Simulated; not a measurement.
# Sn2Al2Sr3, PBE0: a self-consistent calculation at fixed positions

Program: an electronic-structure code (development build), plane waves with its own PAW datasets. The cell is a known structure type with other elements put in, then strained and with its atoms displaced. It was generated, and needn't be a real material.

## Input

Lengths are in Å, energies in eV and positions fractional. Keys for the starting density, mixing and convergence are left out.

```yaml
crystal:
  lattice:
    - [0.010425, 0.022187, 5.062162]
    - [4.267424, -0.003073, 0.008794]
    - [2.121331, 10.002037, -2.48302]
  atoms:
    - { symbol: Sn, position: [0.37634, 0.648468, 0.722251] }
    - { symbol: Sn, position: [0.642422, 0.346426, 0.283007] }
    - { symbol: Al, position: [0.430292, 0.073016, 0.868564] }
    - { symbol: Al, position: [0.575183, 0.946519, 0.127334] }
    - { symbol: Sr, position: [0.007739, 0.528529, 0.004898] }
    - { symbol: Sr, position: [0.17955, 0.827188, 0.366916] }
    - { symbol: Sr, position: [0.823342, 0.184155, 0.624077] }
kpoints:
  mp_grid: { grid: [3, 3, 1], shift: [0, 0, 0] }
magnetization:
  spin_polarized: false
scf:
  occupations: { method: gaussian, width: 0.0153 }
hamiltonian:
  pseudopotentials: { kind: paw }
  xc: pbe0
basis:
  ecutwfc: 420
```

## Result

The hybrid ran on the mesh above. Its free energy and density were then corrected to a 4×4×2 mesh, by adding the change that a PBE run showed between the two meshes.

- Free energy: -23774.7425 eV per cell, -3396.3918 eV per atom (its zero depends on the PAW datasets)
- Valence electrons: 64
- k-points at the start of the run: 5
- Spin: not polarised

Electrons near each atom are the smooth valence density's integral over a sphere (radii in Å: Sn 1.40, Al 1.40, Sr 1.40). The spheres may overlap, only waves up to 11 Å⁻¹ are summed, and the values aren't ionic charges.

| Atom | Electrons |
|---|---|
| Sn 1 | 12.43 |
| Sn 2 | 12.43 |
| Al 3 | 2.12 |
| Al 4 | 2.10 |
| Sr 5 | 7.98 |
| Sr 6 | 8.01 |
| Sr 7 | 8.00 |

Long-wave Fourier components of the smooth valence density, as its integral over the cell times exp(-iG·r), in electrons:

| h k l | d, Å | Re | Im |
|---|---|---|---|
| 0 0 1 | 10.014 | -4.83 | -0.51 |
| 0 0 2 | 5.007 | -14.8 | 0.21 |
| 1 0 0 | 4.918 | -4.83 | 0.54 |
| 1 0 -1 | 4.897 | -4.63 | 0.36 |
| 0 1 0 | 4.175 | -10.4 | 0.59 |
| 0 1 1 | 4.173 | -13.6 | 1.16 |
| 1 0 1 | 4.051 | 11.2 | -2.02 |
| 1 0 -2 | 4.017 | 12.2 | 0.38 |
| 0 1 -1 | 3.598 | 2.00 | 2.02 |
| 0 1 2 | 3.593 | 1.18 | 0.80 |
| 0 0 3 | 3.338 | 21.7 | -0.36 |
| 1 1 0 | 3.269 | 21.3 | 0.04 |
| 1 -1 -1 | 3.256 | 21.2 | -1.89 |
| 1 0 2 | 3.155 | 19.8 | -0.67 |

This state isn't known to be the ground state.
